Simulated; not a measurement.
# SeO2Yb2, r2SCAN50: a self-consistent calculation at fixed positions

Program: an electronic-structure code (development build), plane waves with its own PAW datasets. The cell is a known structure type with other elements put in, at an estimated volume. It was generated, and needn't be a real material.

## Input

Lengths are in Å, energies in eV and positions fractional. Keys for the starting density, mixing and convergence are left out.

```yaml
crystal:
  lattice:
    - [3.686796, 0.0, 0.0]
    - [-1.843398, 3.192862, 0.0]
    - [0.0, 0.0, 6.524476]
  atoms:
    - { symbol: Se, position: [0.0, 0.0, 0.0] }
    - { symbol: O, position: [0.3333, 0.6667, 0.62] }
    - { symbol: O, position: [0.6667, 0.3333, 0.38] }
    - { symbol: Yb, position: [0.3333, 0.6667, 0.29], spin: -1.0 }
    - { symbol: Yb, position: [0.6667, 0.3333, 0.71], spin: 1.0 }
kpoints:
  mp_grid: { grid: [6, 6, 3], shift: [0, 0, 0] }
magnetization:
  spin_polarized: true
scf:
  occupations: { method: gaussian, width: 0.0272 }
hamiltonian:
  pseudopotentials: { kind: paw }
  xc: r2scan50
basis:
  ecutwfc: 500
```

## Result

- Free energy: -34216.1544 eV per cell, -6843.2309 eV per atom (its zero depends on the PAW datasets)
- Energy extrapolated to zero smearing: -34216.1544 eV per cell
- Valence electrons: 76
- k-points at the start of the run: 34
- Spin: collinear
- Total spin moment of the cell: about 0.0 μB

Electrons near each atom are the smooth valence density's integral over a sphere (radii in Å: Se 1.40, O 0.95, Yb 1.40). The spheres may overlap, only waves up to 11 Å⁻¹ are summed, and the values aren't ionic charges. The spin moments are the program's own, from other spheres that don't overlap.

| Atom | Electrons | Spin moment, μB |
|---|---|---|
| Se 1 | 15.40 | 0.00 |
| O 2 | 5.88 | 0.00 |
| O 3 | 5.88 | 0.00 |
| Yb 4 | 22.07 | -1.00 |
| Yb 5 | 22.07 | 1.00 |

Long-wave Fourier components of the smooth valence density, as the integral over the cell of the density times exp(-iG·r), in electrons:

| h k l | d, Å | Re | Im |
|---|---|---|---|
| 0 0 1 | 6.524 | -4.38 | 0.00 |
| 0 0 2 | 3.262 | -17.6 | 0.00 |
| 0 1 0 | 3.193 | -10.3 | 0.00 |
| 1 0 0 | 3.193 | -10.3 | 0.00 |
| 1 -1 0 | 3.193 | -10.3 | 0.00 |
| 0 1 1 | 2.868 | 39.1 | 0.00 |
| 0 1 -1 | 2.868 | -3.27 | 0.00 |
| 1 0 1 | 2.868 | -3.27 | 0.00 |
| 1 0 -1 | 2.868 | 39.1 | 0.00 |
| 1 -1 1 | 2.868 | 39.1 | 0.00 |
| 1 -1 -1 | 2.868 | -3.26 | 0.00 |
| 0 1 2 | 2.282 | 15.4 | 0.00 |
| 0 1 -2 | 2.282 | 25.1 | 0.00 |
| 1 0 2 | 2.282 | 25.1 | 0.00 |

This state isn't known to be the ground state.
